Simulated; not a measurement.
# Si2EuAu2, PBE: a self-consistent calculation at fixed positions

Program: an electronic-structure code (development build), plane waves with its own PAW datasets. The cell matches entry 1510397 of the Crystallography Open Database, at 1.008 times its volume per atom.

## Input

Lengths are in Å, energies in eV and positions fractional. Keys for the starting density, mixing and convergence are left out.

```yaml
crystal:
  lattice:
    - [0.0, 4.373376, 0.0]
    - [4.373376, 0.0, 0.0]
    - [2.186688, 2.186688, -5.074199]
  atoms:
    - { symbol: Si, position: [0.38, 0.38, 0.24] }
    - { symbol: Si, position: [0.62, 0.62, 0.76] }
    - { symbol: Eu, position: [0.0, 0.0, 0.0] }
    - { symbol: Au, position: [0.75, 0.25, 0.5] }
    - { symbol: Au, position: [0.25, 0.75, 0.5] }
kpoints:
  mp_grid: { grid: [5, 5, 4], shift: [0.0, 0.0, 0.5] }
magnetization:
  spin_polarized: false
scf:
  occupations: { method: fermi_dirac }
  lower_state_search: "off"
hamiltonian:
  pseudopotentials: { kind: paw }
  xc: pbe
basis:
  ecutwfc: 420
```

## Result

- Free energy: -36333.0582 eV per cell, -7266.6116 eV per atom (its zero depends on the PAW datasets)
- Energy extrapolated to zero smearing: -36332.6163 eV per cell
- Valence electrons: 63
- k-points at the start of the run: 30
- Spin: not polarised

Electrons near each atom are the smooth valence density's integral over a sphere (radii in Å: Si 1.40, Eu 1.40, Au 1.40). The spheres may overlap, only waves up to 11 Å⁻¹ are summed, and the values aren't ionic charges.

| Atom | Electrons |
|---|---|
| Si 1 | 3.50 |
| Si 2 | 3.50 |
| Eu 3 | 14.69 |
| Au 4 | 18.02 |
| Au 5 | 18.02 |

Long-wave Fourier components of the smooth valence density, as its integral over the cell times exp(-iG·r), in electrons:

| h k l | d, Å | Re | Im |
|---|---|---|---|
| 0 0 1 | 5.074 | -17.9 | 0.00 |
| 0 1 0 | 4.016 | 9.05 | 0.00 |
| 0 1 1 | 4.016 | 9.05 | 0.00 |
| 1 0 0 | 4.016 | 9.05 | 0.00 |
| 1 0 1 | 4.016 | 9.05 | 0.00 |
| 1 1 1 | 3.092 | -11.9 | 0.00 |
| 1 -1 0 | 3.092 | -11.9 | 0.00 |
| 0 1 2 | 2.676 | 9.45 | 0.00 |
| 0 1 -1 | 2.676 | 9.45 | 0.00 |
| 1 0 2 | 2.676 | 9.45 | 0.00 |
| 1 0 -1 | 2.676 | 9.45 | 0.00 |
| 1 1 0 | 2.641 | 29.2 | 0.00 |
| 1 1 2 | 2.641 | 29.2 | 0.00 |
| 1 -1 1 | 2.641 | 29.2 | 0.00 |

This state isn't known to be the ground state.
